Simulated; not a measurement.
# Li4Mn4O8, PBEsol: a self-consistent calculation at fixed positions

Program: an electronic-structure code (development build), plane waves with its own PAW datasets. The cell matches entry 1513963 of the Crystallography Open Database, at 0.972 times its volume per atom.

## Input

Lengths are in Å, energies in eV and positions fractional. Keys for the starting density, mixing and convergence are left out.

```yaml
crystal:
  lattice:
    - [-2.79894383, 2.79894383, 4.57805445]
    - [2.79894383, -2.79894383, 4.57805445]
    - [2.79894383, 2.79894383, -4.57805445]
  atoms:
    - { symbol: Li, position: [0.5, 0.5, 0.0], spin: 0.0 }
    - { symbol: Li, position: [0.5, 0.0, 0.0], spin: 0.0 }
    - { symbol: Li, position: [0.0, 0.5, 0.5], spin: 0.0 }
    - { symbol: Li, position: [0.5, 0.5, 0.5], spin: 0.0 }
    - { symbol: Mn, position: [0.0, 0.0, 0.0], spin: 4.5 }
    - { symbol: Mn, position: [0.0, 0.5, 0.0], spin: 4.5 }
    - { symbol: Mn, position: [0.5, 0.0, 0.5], spin: -4.5 }
    - { symbol: Mn, position: [0.0, 0.0, 0.5], spin: -4.5 }
    - { symbol: O, position: [0.769, 0.252, 0.517], spin: 0.0 }
    - { symbol: O, position: [0.252, 0.235, 0.483], spin: 0.0 }
    - { symbol: O, position: [0.235, 0.252, 0.983], spin: 0.0 }
    - { symbol: O, position: [0.252, 0.769, 0.017], spin: 0.0 }
    - { symbol: O, position: [0.231, 0.748, 0.483], spin: 0.0 }
    - { symbol: O, position: [0.748, 0.231, 0.983], spin: 0.0 }
    - { symbol: O, position: [0.765, 0.748, 0.017], spin: 0.0 }
    - { symbol: O, position: [0.748, 0.765, 0.517], spin: 0.0 }
kpoints:
  mp_grid: { grid: [4, 4, 5], shift: [0.5, 0.5, 0.5] }
magnetization:
  spin_polarized: true
scf:
  occupations: { method: fermi_dirac }
hamiltonian:
  pseudopotentials: { kind: paw }
  xc: pbesol
total_charge: -1
basis:
  ecutwfc: 420
```

## Result

- Free energy: -20772.1707 eV per cell, -1298.2607 eV per atom (its zero depends on the PAW datasets)
- Energy extrapolated to zero smearing: -20772.0845 eV per cell
- Valence electrons: 121
- k-points at the start of the run: 40
- Spin: collinear
- Total spin moment of the cell: about 0.0 μB

Electrons near each atom are the smooth valence density's integral over a sphere (radii in Å: Li 1.40, Mn 1.40, O 0.95). The spheres may overlap, only waves up to 11 Å⁻¹ are summed, and the values aren't ionic charges. The spin moments are the program's own, from other spheres that don't overlap.

| Atom | Electrons | Spin moment, μB |
|---|---|---|
| Li 1 | 3.49 | 0.00 |
| Li 2 | 3.49 | 0.00 |
| Li 3 | 3.49 | 0.00 |
| Li 4 | 3.49 | 0.00 |
| Mn 5 | 15.42 | 2.87 |
| Mn 6 | 15.42 | 2.87 |
| Mn 7 | 15.42 | -2.87 |
| Mn 8 | 15.42 | -2.87 |
| O 9 | 5.75 | -0.05 |
| O 10 | 5.75 | -0.05 |
| O 11 | 5.75 | 0.05 |
| O 12 | 5.75 | 0.05 |
| O 13 | 5.75 | -0.05 |
| O 14 | 5.75 | 0.05 |
| O 15 | 5.75 | 0.05 |
| O 16 | 5.75 | -0.05 |

Long-wave Fourier components of the smooth valence density, as its integral over the cell times exp(-iG·r), in electrons:

| h k l | d, Å | Re | Im |
|---|---|---|---|
| 0 1 0 | 4.776 | 22.6 | 0.00 |
| 0 1 -1 | 4.776 | -22.6 | 0.00 |
| 1 0 0 | 4.776 | 22.6 | 0.00 |
| 1 0 -1 | 4.776 | 22.6 | 0.00 |
| 0 2 -1 | 2.994 | 0.12 | 0.00 |
| 1 1 0 | 2.994 | -0.11 | 0.00 |
| 1 1 -2 | 2.994 | 0.11 | 0.00 |
| 2 0 -1 | 2.994 | -0.12 | 0.00 |
| 1 -1 1 | 2.799 | -0.42 | 0.00 |
| 1 -1 -1 | 2.799 | 0.42 | 0.00 |
| 1 2 -2 | 2.680 | 18.0 | 0.00 |
| 1 2 -1 | 2.680 | 18.0 | 0.00 |
| 2 1 -2 | 2.680 | 18.0 | 0.00 |
| 2 1 -1 | 2.680 | -18.0 | 0.00 |

This state isn't known to be the ground state.
